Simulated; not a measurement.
# Ba2MnTeO6, PBE +U: a self-consistent calculation at fixed positions

Program: an electronic-structure code (development build), plane waves with its own PAW datasets. The cell is a slab in vacuum. It was generated, and needn't be a real material.

## Input

Lengths are in Å, energies in eV and positions fractional. Keys for the starting density, mixing and convergence are left out.

```yaml
crystal:
  lattice:
    - [5.965655, 0.0, 0.0]
    - [-2.935909, 5.241572, 0.0]
    - [0.0, 0.0, 11.878328]
  atoms:
    - { symbol: Ba, position: [0.484311, 0.552015, 0.352628] }
    - { symbol: Ba, position: [0.136474, 0.882313, 0.146019] }
    - { symbol: Mn, position: [0.802151, 0.219165, 0.251512] }
    - { symbol: Te, position: [0.458961, 0.543061, 0.045266] }
    - { symbol: O, position: [0.988265, 0.572068, 0.355921] }
    - { symbol: O, position: [0.629721, 0.387731, 0.142479] }
    - { symbol: O, position: [0.632996, 0.858991, 0.141198] }
    - { symbol: O, position: [0.985424, 0.044789, 0.361774] }
    - { symbol: O, position: [0.46262, 0.039403, 0.360695] }
    - { symbol: O, position: [0.152432, 0.392972, 0.147284] }
kpoints:
  mp_grid: { grid: [4, 4, 1], shift: [0.5, 0.0, 0.0] }
magnetization:
  spin_polarized: true
scf:
  occupations: { method: fermi_dirac }
hamiltonian:
  pseudopotentials: { kind: paw }
  xc: pbe
  hubbard:
    projectors: atomic
    sites: [{ species: Mn, l: d, u: 3.88, j: 0.8 }]
basis:
  ecutwfc: 420
```

## Result

- Free energy: -26179.2236 eV per cell, -2617.9224 eV per atom (its zero depends on the PAW datasets)
- Energy extrapolated to zero smearing: -26179.1600 eV per cell
- Valence electrons: 87
- k-points at the start of the run: 8
- Spin: collinear
- Total spin moment of the cell: about 3.0 μB

Electrons near each atom are the smooth valence density's integral over a sphere (radii in Å: Ba 1.40, Mn 1.40, Te 1.40, O 0.95). The spheres may overlap, only waves up to 11 Å⁻¹ are summed, and the values aren't ionic charges. The spin moments are the program's own, from other spheres that don't overlap.

| Atom | Electrons | Spin moment, μB |
|---|---|---|
| Ba 1 | 7.30 | 0.01 |
| Ba 2 | 7.32 | 0.01 |
| Mn 3 | 13.92 | 3.97 |
| Te 4 | 14.26 | 0.05 |
| O 5 | 5.37 | -0.58 |
| O 6 | 5.59 | 0.01 |
| O 7 | 5.59 | 0.02 |
| O 8 | 5.35 | -0.65 |
| O 9 | 5.36 | -0.60 |
| O 10 | 5.61 | 0.02 |

Eigenvalues of the Hubbard occupation matrices (spin up; spin down):

- Mn 3 3d: 0.92 0.93 1.00 1.00 1.00; 0.07 0.07 0.07 0.18 0.20

Long-wave Fourier components of the smooth valence density, as the integral over the cell of the density times exp(-iG·r), in electrons:

| h k l | d, Å | Re | Im |
|---|---|---|---|
| 0 0 1 | 11.878 | 14.0 | -61.3 |
| 0 0 2 | 5.939 | -13.1 | -6.79 |
| 0 1 0 | 5.242 | -10.5 | -5.91 |
| 1 0 0 | 5.205 | -9.04 | 6.56 |
| 1 -1 0 | 5.165 | 2.44 | 11.1 |
| 0 1 1 | 4.795 | -21.0 | 5.10 |
| 0 1 -1 | 4.795 | -3.16 | 1.61 |
| 1 0 1 | 4.767 | -2.65 | -3.02 |
| 1 0 -1 | 4.767 | -20.9 | -2.82 |
| 1 -1 1 | 4.737 | 17.3 | 12.0 |
| 1 -1 -1 | 4.737 | 3.79 | 0.17 |
| 0 0 3 | 3.959 | 7.43 | -14.5 |
| 0 1 2 | 3.930 | -8.61 | 20.4 |
| 0 1 -2 | 3.930 | -11.8 | 5.92 |

This state isn't known to be the ground state.
